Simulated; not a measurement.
# Te4Ni2, PBE +U with spin-orbit coupling: a self-consistent calculation at fixed positions

Program: an electronic-structure code (development build), plane waves with its own PAW datasets. The cell matches entry 1539163 of the Crystallography Open Database, at 0.974 times its volume per atom.

## Input

Lengths are in Å, energies in eV and positions fractional. Keys for the starting density, mixing and convergence are left out.

```yaml
crystal:
  lattice:
    - [1.9178037, 3.32173119, 0.0]
    - [-1.9178037, 3.32173119, 5.26218768]
    - [3.83560741, 0.0, 5.26218768]
  atoms:
    - { symbol: Te, position: [0.375, 0.2917, 0.9583] }
    - { symbol: Te, position: [0.875, 0.7917, 0.4583] }
    - { symbol: Te, position: [0.125, 0.2083, 0.5417] }
    - { symbol: Te, position: [0.625, 0.7083, 0.0417] }
    - { symbol: Ni, position: [0.0, 0.0, 0.0], spin: 2, spin_axis: [-0.50002, 0.86602, 0.0] }
    - { symbol: Ni, position: [0.5, 0.5, 0.5], spin: 2, spin_axis: [-0.49998, -0.86604, 0.0] }
kpoints:
  mp_grid: { grid: [5, 3, 3], shift: [0.0, 0.0, 0.0] }
magnetization:
  noncollinear: true
  spin_orbit: true
scf:
  occupations: { method: gaussian, width: 0.2538 }
hamiltonian:
  pseudopotentials: { kind: paw_fr }
  xc: pbe
  hubbard:
    projectors: all-electron-ortho-atomic
    sites: [{ species: Ni, l: d, u_eff: 6.22 }]
basis:
  ecutwfc: 420
```

## Result

- Free energy: -39606.7924 eV per cell, -6601.1321 eV per atom (its zero depends on the PAW datasets)
- Energy extrapolated to zero smearing: -39606.7471 eV per cell
- Valence electrons: 100
- k-points at the start of the run: 23
- Spin: spinor wavefunctions
- Total spin moment of the cell: about (-0.1, 0.0, -0.7) μB

Electrons near each atom are the smooth valence density's integral over a sphere (radii in Å: Te 1.40, Ni 1.38). The spheres may overlap, only waves up to 11 Å⁻¹ are summed, and the values aren't ionic charges. The spin moments are the program's own, under a smooth weight round each atom that overlaps its neighbours', so an atom can show some of a neighbour's spin and they needn't add up to the total.

| Atom | Electrons | Spin moment (x, y, z), μB |
|---|---|---|
| Te 1 | 14.11 | 0.00, 0.00, 0.02 |
| Te 2 | 14.11 | 0.00, 0.00, 0.02 |
| Te 3 | 14.11 | 0.00, 0.00, 0.02 |
| Te 4 | 14.11 | 0.00, 0.00, 0.02 |
| Ni 5 | 17.95 | -0.05, -0.01, -0.42 |
| Ni 6 | 17.95 | -0.05, -0.01, -0.42 |

Eigenvalues of the Hubbard occupation matrices (spin and orbital together):

- Ni 5 3d: 0.61 0.74 0.89 0.90 0.97 0.97 0.97 0.98 0.98 0.98
- Ni 6 3d: 0.61 0.74 0.89 0.90 0.97 0.97 0.97 0.98 0.98 0.98

Long-wave Fourier components of the smooth valence density, as its integral over the cell times exp(-iG·r), in electrons:

| h k l | d, Å | Re | Im |
|---|---|---|---|
| 0 1 1 | 5.262 | 32.6 | 0.00 |
| 0 1 -1 | 3.322 | 8.34 | 0.00 |
| 1 0 1 | 3.322 | 8.39 | 0.00 |
| 1 1 0 | 3.322 | 8.37 | 0.00 |
| 0 0 2 | 2.809 | 57.0 | 0.00 |
| 1 1 2 | 2.809 | -4.07 | 0.00 |
| 0 2 0 | 2.809 | -4.06 | 0.00 |
| 1 -1 0 | 2.809 | 57.0 | 0.00 |
| 1 2 1 | 2.809 | 57.0 | 0.00 |
| 1 0 -1 | 2.809 | -4.07 | 0.00 |
| 0 2 2 | 2.631 | -7.58 | 0.00 |
| 0 1 3 | 2.062 | 34.0 | 0.00 |
| 1 2 3 | 2.062 | 34.0 | 0.00 |
| 0 3 1 | 2.062 | 34.0 | 0.00 |

This state isn't known to be the ground state.
